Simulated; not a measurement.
# Ir8Nd4, PBE +U: a self-consistent calculation at fixed positions

Program: an electronic-structure code (development build), plane waves with its own PAW datasets. The cell matches entry 1538594 of the Crystallography Open Database, at 0.996 times its volume per atom.

## Input

Lengths are in Å, energies in eV and positions fractional. Keys for the starting density, mixing and convergence are left out.

```yaml
crystal:
  lattice:
    - [0.0, 3.79694652, 3.79694652]
    - [7.59389303, 0.0, 7.59389303]
    - [3.79694652, 3.79694652, 0.0]
  atoms:
    - { symbol: Ir, position: [0.625, 0.3125, 0.625] }
    - { symbol: Ir, position: [0.625, 0.8125, 0.625] }
    - { symbol: Ir, position: [0.125, 0.3125, 0.625] }
    - { symbol: Ir, position: [0.125, 0.8125, 0.625] }
    - { symbol: Ir, position: [0.625, 0.3125, 0.125] }
    - { symbol: Ir, position: [0.625, 0.8125, 0.125] }
    - { symbol: Ir, position: [0.625, 0.0625, 0.625] }
    - { symbol: Ir, position: [0.625, 0.5625, 0.625] }
    - { symbol: Nd, position: [0.0, 0.0, 0.0] }
    - { symbol: Nd, position: [0.0, 0.5, 0.0] }
    - { symbol: Nd, position: [0.25, 0.125, 0.25] }
    - { symbol: Nd, position: [0.25, 0.625, 0.25] }
kpoints:
  mp_grid: { grid: [4, 2, 4], shift: [0.0, 0.0, 0.0] }
magnetization:
  spin_polarized: true
scf:
  occupations: { method: fermi_dirac }
hamiltonian:
  pseudopotentials: { kind: paw }
  xc: pbe
  hubbard:
    projectors: all-electron-ortho-atomic
    sites: [{ species: Nd, l: f, u_eff: 5.2 }]
basis:
  ecutwfc: 420
```

## Result

- Free energy: -124811.8875 eV per cell, -10400.9906 eV per atom (its zero depends on the PAW datasets)
- Energy extrapolated to zero smearing: -124811.7557 eV per cell
- Valence electrons: 192
- k-points at the start of the run: 20 (the crystal's symmetry wasn't imposed)
- Spin: collinear
- Total spin moment of the cell: about 11.9 μB

Electrons near each atom are the smooth valence density's integral over a sphere (radii in Å: Ir 1.40, Nd 1.40). The spheres may overlap, only waves up to 11 Å⁻¹ are summed, and the values aren't ionic charges. The spin moments are the program's own, from other spheres that don't overlap.

| Atom | Electrons | Spin moment, μB |
|---|---|---|
| Ir 1 | 16.14 | -0.07 |
| Ir 2 | 16.14 | -0.07 |
| Ir 3 | 16.14 | -0.07 |
| Ir 4 | 16.14 | -0.07 |
| Ir 5 | 16.13 | -0.07 |
| Ir 6 | 16.13 | -0.07 |
| Ir 7 | 16.13 | -0.07 |
| Ir 8 | 16.13 | -0.07 |
| Nd 9 | 11.62 | 3.04 |
| Nd 10 | 11.62 | 3.04 |
| Nd 11 | 11.62 | 3.04 |
| Nd 12 | 11.62 | 3.04 |

Long-wave Fourier components of the smooth valence density, as its integral over the cell times exp(-iG·r), in electrons:

| h k l | d, Å | Re | Im |
|---|---|---|---|
| 0 0 1 | 4.384 | -18.2 | 18.2 |
| 1 0 0 | 4.384 | -18.2 | 18.2 |
| 1 2 1 | 4.384 | -18.2 | -18.2 |
| 0 2 0 | 4.384 | -18.2 | 18.2 |
| 1 0 -1 | 2.685 | 21.9 | 0.00 |
| 1 2 2 | 2.685 | 21.9 | 0.00 |
| 2 2 1 | 2.685 | 21.9 | 0.00 |
| 0 2 -1 | 2.685 | 21.9 | 0.00 |
| 1 -2 0 | 2.685 | 21.9 | 0.00 |
| 1 4 1 | 2.685 | 21.9 | 0.00 |
| 2 2 2 | 2.290 | 28.7 | -28.7 |
| 1 0 2 | 2.290 | 28.7 | 28.7 |
| 2 0 1 | 2.290 | 28.7 | 28.7 |
| 0 2 2 | 2.290 | 28.7 | 28.7 |

This state isn't known to be the ground state. An open f shell has many self-consistent states, and a run often ends in a higher one.
